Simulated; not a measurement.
# Se3, r2SCAN: a self-consistent calculation at fixed positions

Program: an electronic-structure code (development build), plane waves with its own PAW datasets. The cell matches entry 9011648 of the Crystallography Open Database, at 1.021 times its volume per atom.

## Input

Lengths are in Å, energies in eV and positions fractional. Keys for the starting density, mixing and convergence are left out.

```yaml
crystal:
  lattice:
    - [4.39801691, 0.0, 0.0]
    - [-2.19900846, 3.80879542, 0.0]
    - [0.0, 0.0, 4.99207139]
  atoms:
    - { symbol: Se, position: [0.2254, 0.0, 0.33333] }
    - { symbol: Se, position: [0.0, 0.2254, 0.66666] }
    - { symbol: Se, position: [0.7746, 0.7746, 0.0] }
kpoints:
  mp_grid: { grid: [5, 5, 4], shift: [0.0, 0.0, 0.0] }
magnetization:
  spin_polarized: false
scf:
  occupations: { method: fermi_dirac, width: 0.0547 }
  lower_state_search: "off"
hamiltonian:
  pseudopotentials: { kind: paw }
  xc: r2scan
basis:
  ecutwfc: 500
```

## Result

- Free energy: -16434.3697 eV per cell, -5478.1232 eV per atom (its zero depends on the PAW datasets)
- Energy extrapolated to zero smearing: -16434.3697 eV per cell
- Valence electrons: 48
- k-points at the start of the run: 17
- Spin: not polarised

Electrons near each atom are the smooth valence density's integral over a sphere (radii in Å: Se 1.40). The spheres may overlap, only waves up to 11 Å⁻¹ are summed, and the values aren't ionic charges.

| Atom | Electrons |
|---|---|
| Se 1 | 14.93 |
| Se 2 | 14.93 |
| Se 3 | 14.93 |

Long-wave Fourier components of the smooth valence density, as its integral over the cell times exp(-iG·r), in electrons:

| h k l | d, Å | Re | Im |
|---|---|---|---|
| 1 0 0 | 3.809 | 16.0 | 0.00 |
| 1 -1 0 | 3.809 | 16.0 | 0.00 |
| 0 1 0 | 3.809 | 16.0 | 0.00 |
| 1 0 1 | 3.028 | -13.9 | 24.1 |
| 1 0 -1 | 3.028 | 4.66 | 8.07 |
| 0 1 1 | 3.028 | 4.66 | 8.07 |
| 0 1 -1 | 3.028 | -13.9 | 24.1 |
| 1 -1 1 | 3.028 | -9.32 | 0.00 |
| 1 -1 -1 | 3.028 | 27.8 | 0.00 |
| 1 1 0 | 2.199 | -5.55 | -14.0 |
| 2 -1 0 | 2.199 | -5.55 | 14.0 |
| 1 -2 0 | 2.199 | -5.55 | -14.0 |
| 1 0 2 | 2.088 | 3.63 | 6.29 |
| 1 0 -2 | 2.088 | -10.4 | 18.1 |

This state isn't known to be the ground state.
